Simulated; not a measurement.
# F6HfV, PBE: a self-consistent calculation at fixed positions

Program: an electronic-structure code (development build), plane waves with its own PAW datasets. The cell is a known structure type with other elements put in, then strained and with its atoms displaced. It was generated, and needn't be a real material.

## Input

Lengths are in Å, energies in eV and positions fractional. Keys for the starting density, mixing and convergence are left out.

```yaml
crystal:
  lattice:
    - [-0.057368, 4.098283, 4.111081]
    - [4.267426, -0.042178, 4.095891]
    - [4.115934, 3.931601, 0.109314]
  atoms:
    - { symbol: F, position: [0.212613, 0.767189, 0.225962] }
    - { symbol: F, position: [0.225514, 0.790776, 0.742179] }
    - { symbol: F, position: [0.751578, 0.2364, 0.802495] }
    - { symbol: F, position: [0.742118, 0.226021, 0.266104] }
    - { symbol: F, position: [0.292497, 0.211047, 0.736345] }
    - { symbol: F, position: [0.76198, 0.763297, 0.201595] }
    - { symbol: Hf, position: [0.990148, 0.989231, 0.015239] }
    - { symbol: V, position: [0.476779, 0.546427, 0.478484] }
kpoints:
  mp_grid: { grid: [4, 4, 4], shift: [0.0, 0.0, 0.0] }
magnetization:
  spin_polarized: true
  magnetic_field: 98.77
scf:
  occupations: { method: tetrahedron }
hamiltonian:
  pseudopotentials: { kind: paw }
  xc: pbe
basis:
  ecutwfc: 420
```

## Result

- Free energy: -23491.4095 eV per cell, -2936.4262 eV per atom (its zero depends on the PAW datasets)
- Valence electrons: 81
- k-points at the start of the run: 36
- Spin: collinear
- Total spin moment of the cell: about 3.0 μB

Electrons near each atom are the smooth valence density's integral over a sphere (radii in Å: F 0.96, Hf 1.40, V 1.40). The spheres may overlap, only waves up to 11 Å⁻¹ are summed, and the values aren't ionic charges. The spin moments are the program's own, from other spheres that don't overlap.

| Atom | Electrons | Spin moment, μB |
|---|---|---|
| F 1 | 6.92 | 0.00 |
| F 2 | 6.76 | 0.01 |
| F 3 | 6.83 | 0.00 |
| F 4 | 6.72 | 0.00 |
| F 5 | 6.72 | 0.01 |
| F 6 | 6.83 | 0.01 |
| Hf 7 | 25.42 | 0.01 |
| V 8 | 11.87 | 2.23 |

Long-wave Fourier components of the smooth valence density, as its integral over the cell times exp(-iG·r), in electrons:

| h k l | d, Å | Re | Im |
|---|---|---|---|
| 1 0 0 | 4.825 | 12.0 | 0.26 |
| 0 1 0 | 4.795 | 17.3 | 4.30 |
| 1 1 1 | 4.737 | 14.7 | 0.80 |
| 0 0 1 | 4.569 | 14.2 | -3.26 |
| 0 1 1 | 4.215 | 42.1 | 1.04 |
| 1 1 0 | 4.046 | 41.8 | 4.17 |
| 1 0 1 | 4.031 | 42.3 | 3.00 |
| 1 -1 0 | 2.991 | 14.0 | -2.13 |
| 1 2 1 | 2.955 | 14.6 | -2.42 |
| 2 1 1 | 2.902 | 15.1 | 3.57 |
| 1 0 -1 | 2.885 | 14.5 | 7.41 |
| 1 1 2 | 2.842 | 14.8 | 3.84 |
| 0 1 -1 | 2.812 | 13.8 | -0.52 |
| 0 2 1 | 2.568 | 7.19 | 5.15 |

This state isn't known to be the ground state.
